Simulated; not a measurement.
# Hg8I4O4, PBE: a self-consistent calculation at fixed positions

Program: an electronic-structure code (development build), plane waves with its own PAW datasets. The cell matches entry 9015189 of the Crystallography Open Database, at 0.990 times its volume per atom.

## Input

Lengths are in Å, energies in eV and positions fractional. Keys for the starting density, mixing and convergence are left out.

```yaml
crystal:
  lattice:
    - [0.0, 6.956661, 0.0]
    - [8.770814, -3.47833, 0.0]
    - [1.343868, 0.0, -6.541015]
  atoms:
    - { symbol: Hg, position: [0.76004, 0.85326, 0.77805] }
    - { symbol: Hg, position: [0.90678, 0.14674, 0.72195] }
    - { symbol: Hg, position: [0.23996, 0.14674, 0.22195] }
    - { symbol: Hg, position: [0.09322, 0.85326, 0.27805] }
    - { symbol: Hg, position: [0.34078, 0.4898, 0.78933] }
    - { symbol: Hg, position: [0.85098, 0.5102, 0.71067] }
    - { symbol: Hg, position: [0.65922, 0.5102, 0.21067] }
    - { symbol: Hg, position: [0.14902, 0.4898, 0.28933] }
    - { symbol: I, position: [0.4464, 0.22788, 0.67677] }
    - { symbol: I, position: [0.21852, 0.77212, 0.82323] }
    - { symbol: I, position: [0.5536, 0.77212, 0.32323] }
    - { symbol: I, position: [0.78148, 0.22788, 0.17677] }
    - { symbol: O, position: [0.6605, 0.6056, 0.8411] }
    - { symbol: O, position: [0.0549, 0.3944, 0.6589] }
    - { symbol: O, position: [0.3395, 0.3944, 0.1589] }
    - { symbol: O, position: [0.9451, 0.6056, 0.3411] }
kpoints:
  mp_grid: { grid: [3, 2, 3], shift: [0.0, 0.0, 0.0] }
magnetization:
  spin_polarized: false
scf:
  occupations: { method: fermi_dirac, width: 0.0557 }
  lower_state_search: "off"
hamiltonian:
  pseudopotentials: { kind: paw }
  xc: pbe
basis:
  ecutwfc: 420
```

## Result

- Free energy: -142823.1092 eV per cell, -8926.4443 eV per atom (its zero depends on the PAW datasets)
- Energy extrapolated to zero smearing: -142823.1092 eV per cell
- Valence electrons: 252
- k-points at the start of the run: 10
- Spin: not polarised

Electrons near each atom are the smooth valence density's integral over a sphere (radii in Å: Hg 1.40, I 1.40, O 0.95). The spheres may overlap, only waves up to 11 Å⁻¹ are summed, and the values aren't ionic charges.

| Atom | Electrons |
|---|---|
| Hg 1 | 18.60 |
| Hg 2 | 18.60 |
| Hg 3 | 18.60 |
| Hg 4 | 18.60 |
| Hg 5 | 18.58 |
| Hg 6 | 18.58 |
| Hg 7 | 18.58 |
| Hg 8 | 18.58 |
| I 9 | 15.08 |
| I 10 | 15.08 |
| I 11 | 15.08 |
| I 12 | 15.08 |
| O 13 | 5.60 |
| O 14 | 5.60 |
| O 15 | 5.60 |
| O 16 | 5.60 |

Long-wave Fourier components of the smooth valence density, as its integral over the cell times exp(-iG·r), in electrons:

| h k l | d, Å | Re | Im |
|---|---|---|---|
| 0 1 0 | 8.591 | -38.9 | 0.00 |
| 1 0 0 | 6.448 | 16.0 | 0.00 |
| 1 -1 0 | 6.448 | 16.0 | 0.00 |
| 1 0 1 | 4.776 | -29.5 | 0.00 |
| 1 -1 -1 | 4.776 | 29.5 | 0.00 |
| 1 0 -1 | 4.428 | 12.8 | 0.00 |
| 1 -1 1 | 4.428 | -12.8 | 0.00 |
| 1 -2 0 | 4.422 | 4.14 | 0.00 |
| 1 1 0 | 4.422 | 4.14 | 0.00 |
| 0 2 0 | 4.296 | 0.64 | 0.00 |
| 1 1 1 | 3.960 | -2.80 | 0.00 |
| 1 -2 -1 | 3.960 | 2.80 | 0.00 |
| 2 -1 0 | 3.478 | -35.2 | 0.00 |
| 1 1 -1 | 3.425 | 38.8 | 0.00 |

This state isn't known to be the ground state.
